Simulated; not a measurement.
# N2Nb2Cr2, HSE06: a self-consistent calculation at fixed positions

Program: an electronic-structure code (development build), plane waves with its own PAW datasets. The cell is strained, with displaced atoms. It was generated, and needn't be a real material.

## Input

Lengths are in Å, energies in eV and positions fractional. Keys for the starting density, mixing and convergence are left out.

```yaml
crystal:
  lattice:
    - [3.044545, 0.003376, 0.000887]
    - [0.003376, 3.072145, 0.003327]
    - [0.002158, 0.008097, 7.343818]
  atoms:
    - { symbol: "N", position: [0.040129, 0.566104, 0.385718] }
    - { symbol: "N", position: [0.483522, 0.887944, 0.6522] }
    - { symbol: Nb, position: [0.967687, 0.507281, 0.688723] }
    - { symbol: Nb, position: [0.537785, 0.971039, 0.358148] }
    - { symbol: Cr, position: [0.978115, 0.519876, 0.09538] }
    - { symbol: Cr, position: [0.531733, 0.01847, 0.915006] }
kpoints:
  mp_grid: { grid: [4, 4, 2], shift: [0, 0, 0] }
magnetization:
  spin_polarized: false
scf:
  occupations: { method: fermi_dirac }
hamiltonian:
  pseudopotentials: { kind: paw }
  xc: hse06
basis:
  ecutwfc: 420
```

## Result

The hybrid ran on the mesh above. Its free energy and density were then corrected to a 6×6×3 mesh, by adding the change that a PBE run showed between the two meshes.

- Free energy: -16630.5568 eV per cell, -2771.7595 eV per atom (its zero depends on the PAW datasets)
- Valence electrons: 64
- k-points at the start of the run: 20
- Spin: not polarised

Electrons near each atom are the smooth valence density's integral over a sphere (radii in Å: N 1.02, Nb 1.40, Cr 1.40). The spheres may overlap, only waves up to 11 Å⁻¹ are summed, and the values aren't ionic charges.

| Atom | Electrons |
|---|---|
| N 1 | 5.19 |
| N 2 | 5.30 |
| Nb 3 | 12.05 |
| Nb 4 | 11.85 |
| Cr 5 | 13.64 |
| Cr 6 | 13.95 |

Long-wave Fourier components of the smooth valence density, as the integral over the cell of the density times exp(-iG·r), in electrons:

| h k l | d, Å | Re | Im |
|---|---|---|---|
| 0 0 1 | 7.344 | 4.26 | 1.73 |
| 0 0 2 | 3.672 | 0.57 | 1.95 |
| 0 1 0 | 3.072 | -0.65 | 5.41 |
| 1 0 0 | 3.045 | 0.06 | 5.03 |
| 0 1 1 | 2.836 | 0.54 | -0.30 |
| 0 1 -1 | 2.832 | -1.30 | -5.88 |
| 1 0 1 | 2.813 | 0.28 | -1.66 |
| 1 0 -1 | 2.812 | 1.29 | 5.66 |
| 0 0 3 | 2.448 | 11.5 | -5.80 |
| 0 1 2 | 2.359 | 3.97 | 16.8 |
| 0 1 -2 | 2.354 | 0.83 | -18.4 |
| 1 0 2 | 2.344 | -2.42 | -16.3 |
| 1 0 -2 | 2.343 | -1.64 | 16.6 |
| 1 1 0 | 2.165 | -25.8 | 1.41 |

This state isn't known to be the ground state. Spin polarisation was switched off, and a magnetic state may lie much lower.
